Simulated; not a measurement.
# La2Cu2Sn2, PBE with spin-orbit coupling: a self-consistent calculation at fixed positions

Program: an electronic-structure code (development build), plane waves with its own PAW datasets. The cell is a known structure type with other elements put in, at an estimated volume. It was generated, and needn't be a real material.

## Input

Lengths are in Å, energies in eV and positions fractional. Keys for the starting density, mixing and convergence are left out.

```yaml
crystal:
  lattice:
    - [4.521661, 0.0, 0.0]
    - [-2.260831, 3.915875, 0.0]
    - [0.0, 0.0, 8.644695]
  atoms:
    - { symbol: La, position: [0.0, 0.0, 0.0] }
    - { symbol: La, position: [0.0, 0.0, 0.5] }
    - { symbol: Cu, position: [0.3333, 0.6667, 0.25] }
    - { symbol: Cu, position: [0.6666, 0.3333, 0.75] }
    - { symbol: Sn, position: [0.3333, 0.6667, 0.75] }
    - { symbol: Sn, position: [0.6666, 0.3333, 0.25] }
kpoints:
  mp_grid: { grid: [5, 5, 2], shift: [0.0, 0.0, 0.5] }
magnetization:
  noncollinear: true
  spin_orbit: true
scf:
  occupations: { method: fermi_dirac }
hamiltonian:
  pseudopotentials: { kind: paw_fr }
  xc: pbe
basis:
  ecutwfc: 420
```

## Result

- Free energy: -37818.1884 eV per cell, -6303.0314 eV per atom (its zero depends on the PAW datasets)
- Energy extrapolated to zero smearing: -37818.1425 eV per cell
- Valence electrons: 88
- k-points at the start of the run: 9
- Spin: spinor wavefunctions, with every site's spin moment under 0.01 μB

Electrons near each atom are the smooth valence density's integral over a sphere (radii in Å: La 1.40, Cu 1.40, Sn 1.40). The spheres may overlap, only waves up to 11 Å⁻¹ are summed, and the values aren't ionic charges.

| Atom | Electrons |
|---|---|
| La 1 | 8.11 |
| La 2 | 8.11 |
| Cu 3 | 18.47 |
| Cu 4 | 18.47 |
| Sn 5 | 12.49 |
| Sn 6 | 12.49 |

Long-wave Fourier components of the smooth valence density, as its integral over the cell times exp(-iG·r), in electrons:

| h k l | d, Å | Re | Im |
|---|---|---|---|
| 0 0 2 | 4.322 | -41.4 | 0.00 |
| 0 1 0 | 3.916 | -14.6 | 0.00 |
| 1 0 0 | 3.916 | -14.6 | -0.01 |
| 1 -1 0 | 3.916 | -14.6 | -0.01 |
| 0 1 1 | 3.567 | 10.8 | 0.00 |
| 0 1 -1 | 3.567 | -10.8 | 0.00 |
| 1 0 1 | 3.567 | -10.8 | 0.00 |
| 1 0 -1 | 3.567 | 10.8 | 0.00 |
| 1 -1 1 | 3.567 | 10.8 | 0.00 |
| 1 -1 -1 | 3.567 | -10.8 | 0.00 |
| 0 1 2 | 2.902 | 29.7 | 0.00 |
| 0 1 -2 | 2.902 | 29.7 | 0.00 |
| 1 0 2 | 2.902 | 29.7 | 0.01 |
| 1 0 -2 | 2.902 | 29.7 | 0.01 |

This state isn't known to be the ground state.
